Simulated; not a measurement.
# Ti4Se4, r2SCAN: a self-consistent calculation at fixed positions

Program: an electronic-structure code (development build), plane waves with its own PAW datasets. The cell matches entry 1538229 of the Crystallography Open Database, at 0.988 times its volume per atom.

## Input

Lengths are in Å, energies in eV and positions fractional. Keys for the starting density, mixing and convergence are left out.

```yaml
crystal:
  lattice:
    - [6.435417, 0.0, 0.0]
    - [0.0, 3.479627, 0.0]
    - [0.0, 0.0, 6.196404]
  atoms:
    - { symbol: Ti, position: [0.01, 0.25, 0.81] }
    - { symbol: Ti, position: [0.49, 0.75, 0.31] }
    - { symbol: Ti, position: [0.51, 0.25, 0.69] }
    - { symbol: Ti, position: [0.99, 0.75, 0.19] }
    - { symbol: Se, position: [0.22, 0.25, 0.42] }
    - { symbol: Se, position: [0.28, 0.75, 0.92] }
    - { symbol: Se, position: [0.72, 0.25, 0.08] }
    - { symbol: Se, position: [0.78, 0.75, 0.58] }
kpoints:
  mp_grid: { grid: [3, 5, 3], shift: [0.5, 0.0, 0.0] }
magnetization:
  spin_polarized: false
scf:
  occupations: { method: fermi_dirac }
  lower_state_search: "off"
hamiltonian:
  pseudopotentials: { kind: paw }
  xc: r2scan
basis:
  ecutwfc: 500
```

## Result

- Free energy: -31940.1636 eV per cell, -3992.5204 eV per atom (its zero depends on the PAW datasets)
- Energy extrapolated to zero smearing: -31940.0851 eV per cell
- Valence electrons: 112
- k-points at the start of the run: 12
- Spin: not polarised

Electrons near each atom are the smooth valence density's integral over a sphere (radii in Å: Ti 1.40, Se 1.40). The spheres may overlap, only waves up to 11 Å⁻¹ are summed, and the values aren't ionic charges.

| Atom | Electrons |
|---|---|
| Ti 1 | 11.04 |
| Ti 2 | 11.04 |
| Ti 3 | 11.04 |
| Ti 4 | 11.04 |
| Se 5 | 15.34 |
| Se 6 | 15.34 |
| Se 7 | 15.34 |
| Se 8 | 15.34 |

Long-wave Fourier components of the smooth valence density, as its integral over the cell times exp(-iG·r), in electrons:

| h k l | d, Å | Re | Im |
|---|---|---|---|
| 1 0 1 | 4.464 | 5.19 | 0.00 |
| 1 0 -1 | 4.464 | 5.19 | 0.00 |
| 2 0 0 | 3.218 | -11.9 | 0.00 |
| 0 0 2 | 3.098 | 2.35 | 0.00 |
| 0 1 1 | 3.034 | 6.15 | 0.00 |
| 0 1 -1 | 3.034 | -6.15 | 0.00 |
| 2 0 1 | 2.856 | -4.22 | 0.00 |
| 2 0 -1 | 2.856 | 4.22 | 0.00 |
| 1 0 2 | 2.792 | 35.6 | 0.00 |
| 1 0 -2 | 2.792 | -35.6 | 0.00 |
| 1 1 1 | 2.744 | 34.7 | 0.00 |
| 1 1 -1 | 2.744 | 34.7 | 0.00 |
| 1 -1 1 | 2.744 | -34.7 | 0.00 |
| 1 -1 -1 | 2.744 | -34.7 | 0.00 |

This state isn't known to be the ground state.
